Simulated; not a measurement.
# O2Co, a composed functional: a self-consistent calculation at fixed positions

Program: an electronic-structure code (development build), plane waves with its own PAW datasets. The cell is strained, with displaced atoms. It was generated, and needn't be a real material.

## Input

Lengths are in Å, energies in eV and positions fractional. Keys for the starting density, mixing and convergence are left out.

```yaml
crystal:
  lattice:
    - [1.409982, 2.491281, 0.005943]
    - [-1.349757, 2.45651, -0.005275]
    - [0.016863, 0.00058, 4.340416]
  atoms:
    - { symbol: O, position: [0.339829, 0.311966, 0.196773] }
    - { symbol: O, position: [0.644716, 0.683307, 0.798073] }
    - { symbol: Co, position: [0.015062, 0.998107, 0.00769], spin: 3.0 }
kpoints:
  mp_grid: { grid: [7, 7, 4], shift: [0, 0, 0] }
magnetization:
  spin_polarized: true
scf:
  occupations: { method: methfessel_paxton, width: 0.1773 }
hamiltonian:
  pseudopotentials: { kind: paw }
  xc: { exchange: pbesol, correlation: pbesol, exx: { coeff: 0.427 } }
basis:
  ecutwfc: 420
```

## Result

- Free energy: -6231.6439 eV per cell, -2077.2146 eV per atom (its zero depends on the PAW datasets)
- Energy extrapolated to zero smearing: -6231.6439 eV per cell
- Valence electrons: 29
- k-points at the start of the run: 99
- Spin: collinear
- Total spin moment of the cell: about 1.0 μB

Electrons near each atom are the smooth valence density's integral over a sphere (radii in Å: O 0.95, Co 1.39). The spheres may overlap, only waves up to 11 Å⁻¹ are summed, and the values aren't ionic charges. The spin moments are the program's own, from other spheres that don't overlap.

| Atom | Electrons | Spin moment, μB |
|---|---|---|
| O 1 | 5.81 | -0.11 |
| O 2 | 5.75 | -0.17 |
| Co 3 | 18.58 | 1.17 |

Long-wave Fourier components of the smooth valence density, as the integral over the cell of the density times exp(-iG·r), in electrons:

| h k l | d, Å | Re | Im |
|---|---|---|---|
| 0 0 1 | 4.340 | 17.4 | -0.62 |
| 1 1 0 | 2.473 | 6.91 | -1.14 |
| 1 0 0 | 2.435 | 6.48 | -1.25 |
| 0 1 0 | 2.385 | 7.81 | 0.07 |
| 0 0 2 | 2.170 | 4.85 | -1.16 |
| 1 1 1 | 2.149 | 14.2 | -0.94 |
| 1 1 -1 | 2.149 | 3.59 | -0.67 |
| 1 0 1 | 2.130 | 3.60 | -1.83 |
| 1 0 -1 | 2.118 | 13.8 | -0.33 |
| 0 1 -1 | 2.096 | 14.6 | 0.58 |
| 0 1 1 | 2.084 | 3.44 | -0.55 |
| 1 1 2 | 1.631 | 11.6 | -1.04 |
| 1 1 -2 | 1.631 | 7.45 | 0.09 |
| 1 0 2 | 1.626 | 7.54 | -1.49 |

This state isn't known to be the ground state. A hybrid can settle in a wrong state on a partly filled d or f shell, so these values are doubtful.
